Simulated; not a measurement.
# Se3, a composed functional: a self-consistent calculation at fixed positions

Program: an electronic-structure code (development build), plane waves with its own PAW datasets. The cell matches entry 9012501 of the Crystallography Open Database, at 0.985 times its volume per atom.

## Input

Lengths are in Å, energies in eV and positions fractional. Keys for the starting density, mixing and convergence are left out.

```yaml
crystal:
  lattice:
    - [2.171876, 3.7618, 0.0]
    - [-2.171876, 3.7618, 0.0]
    - [0.0, 0.0, 4.928132]
  atoms:
    - { symbol: Se, position: [0.2254, 0.7746, 0.33333] }
    - { symbol: Se, position: [0.0, 0.2254, 0.66666] }
    - { symbol: Se, position: [0.7746, 0.0, 0.0] }
kpoints:
  mp_grid: { grid: [5, 5, 4], shift: [0.0, 0.0, 0.5] }
magnetization:
  spin_polarized: false
scf:
  occupations: { method: fermi_dirac }
  lower_state_search: "off"
hamiltonian:
  pseudopotentials: { kind: paw }
  xc:
    exchange: { pbe: { weight: 1.0, kappa: 0.539, mu: 0.2538 } }
    correlation: lda
basis:
  ecutwfc: 420
```

## Result

- Free energy: -16553.0302 eV per cell, -5517.6767 eV per atom (its zero depends on the PAW datasets)
- Energy extrapolated to zero smearing: -16553.0301 eV per cell
- Valence electrons: 48
- k-points at the start of the run: 14
- Spin: not polarised

Electrons near each atom are the smooth valence density's integral over a sphere (radii in Å: Se 1.40). The spheres may overlap, only waves up to 11 Å⁻¹ are summed, and the values aren't ionic charges.

| Atom | Electrons |
|---|---|
| Se 1 | 15.01 |
| Se 2 | 15.01 |
| Se 3 | 15.02 |

Long-wave Fourier components of the smooth valence density, as its integral over the cell times exp(-iG·r), in electrons:

| h k l | d, Å | Re | Im |
|---|---|---|---|
| 0 1 0 | 3.762 | 16.0 | 0.00 |
| 1 0 0 | 3.762 | 16.0 | 0.00 |
| 1 1 0 | 3.762 | 16.0 | 0.00 |
| 0 1 1 | 2.990 | 27.7 | 0.00 |
| 0 1 -1 | 2.990 | -9.28 | 0.00 |
| 1 0 1 | 2.990 | -13.9 | 24.0 |
| 1 0 -1 | 2.990 | 4.64 | 8.04 |
| 1 1 1 | 2.990 | 4.64 | 8.04 |
| 1 1 -1 | 2.990 | -13.9 | 24.0 |
| 1 -1 0 | 2.172 | -5.50 | 13.9 |
| 1 2 0 | 2.172 | -5.50 | 13.9 |
| 2 1 0 | 2.172 | -5.50 | -13.9 |
| 0 1 2 | 2.061 | -7.20 | 0.00 |
| 0 1 -2 | 2.061 | 20.7 | 0.00 |

This state isn't known to be the ground state.
